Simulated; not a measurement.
# InPd2Er, PBE: a self-consistent calculation at fixed positions

Program: an electronic-structure code (development build), plane waves with its own PAW datasets. The cell matches entry 1524286 of the Crystallography Open Database, at 1.044 times its volume per atom.

## Input

Lengths are in Å, energies in eV and positions fractional. Keys for the starting density, mixing and convergence are left out.

```yaml
crystal:
  lattice:
    - [0.0, 3.388274, 3.388274]
    - [3.388274, 0.0, 3.388274]
    - [3.388274, 3.388274, 0.0]
  atoms:
    - { symbol: In, position: [0.0, 0.0, 0.0] }
    - { symbol: Pd, position: [0.25, 0.25, 0.25] }
    - { symbol: Pd, position: [0.75, 0.75, 0.75] }
    - { symbol: Er, position: [0.5, 0.5, 0.5] }
kpoints:
  mp_grid: { grid: [5, 5, 5], shift: [0.0, 0.0, 0.0] }
magnetization:
  spin_polarized: false
scf:
  occupations: { method: fermi_dirac }
  lower_state_search: "off"
hamiltonian:
  pseudopotentials: { kind: paw }
  xc: pbe
basis:
  ecutwfc: 420
```

## Result

- Free energy: -31632.5425 eV per cell, -7908.1356 eV per atom (its zero depends on the PAW datasets)
- Energy extrapolated to zero smearing: -31632.2316 eV per cell
- Valence electrons: 71
- k-points at the start of the run: 10
- Spin: not polarised

Electrons near each atom are the smooth valence density's integral over a sphere (radii in Å: In 1.40, Pd 1.40, Er 1.40). The spheres may overlap, only waves up to 11 Å⁻¹ are summed, and the values aren't ionic charges.

| Atom | Electrons |
|---|---|
| In 1 | 11.51 |
| Pd 2 | 17.26 |
| Pd 3 | 17.26 |
| Er 4 | 20.10 |

Long-wave Fourier components of the smooth valence density, as its integral over the cell times exp(-iG·r), in electrons:

| h k l | d, Å | Re | Im |
|---|---|---|---|
| 0 0 1 | 3.912 | -7.62 | 0.00 |
| 0 1 0 | 3.912 | -7.62 | 0.00 |
| 1 0 0 | 3.912 | -7.62 | 0.00 |
| 1 1 1 | 3.912 | -7.62 | 0.00 |
| 0 1 1 | 3.388 | -1.52 | 0.00 |
| 1 0 1 | 3.388 | -1.52 | 0.00 |
| 1 1 0 | 3.388 | -1.52 | 0.00 |
| 1 2 1 | 2.396 | 37.0 | 0.00 |
| 2 1 1 | 2.396 | 37.0 | 0.00 |
| 0 1 -1 | 2.396 | 37.0 | 0.00 |
| 1 0 -1 | 2.396 | 37.0 | 0.00 |
| 1 1 2 | 2.396 | 37.0 | 0.00 |
| 1 -1 0 | 2.396 | 37.0 | 0.00 |
| 1 1 -1 | 2.043 | -5.63 | 0.00 |

This state isn't known to be the ground state.
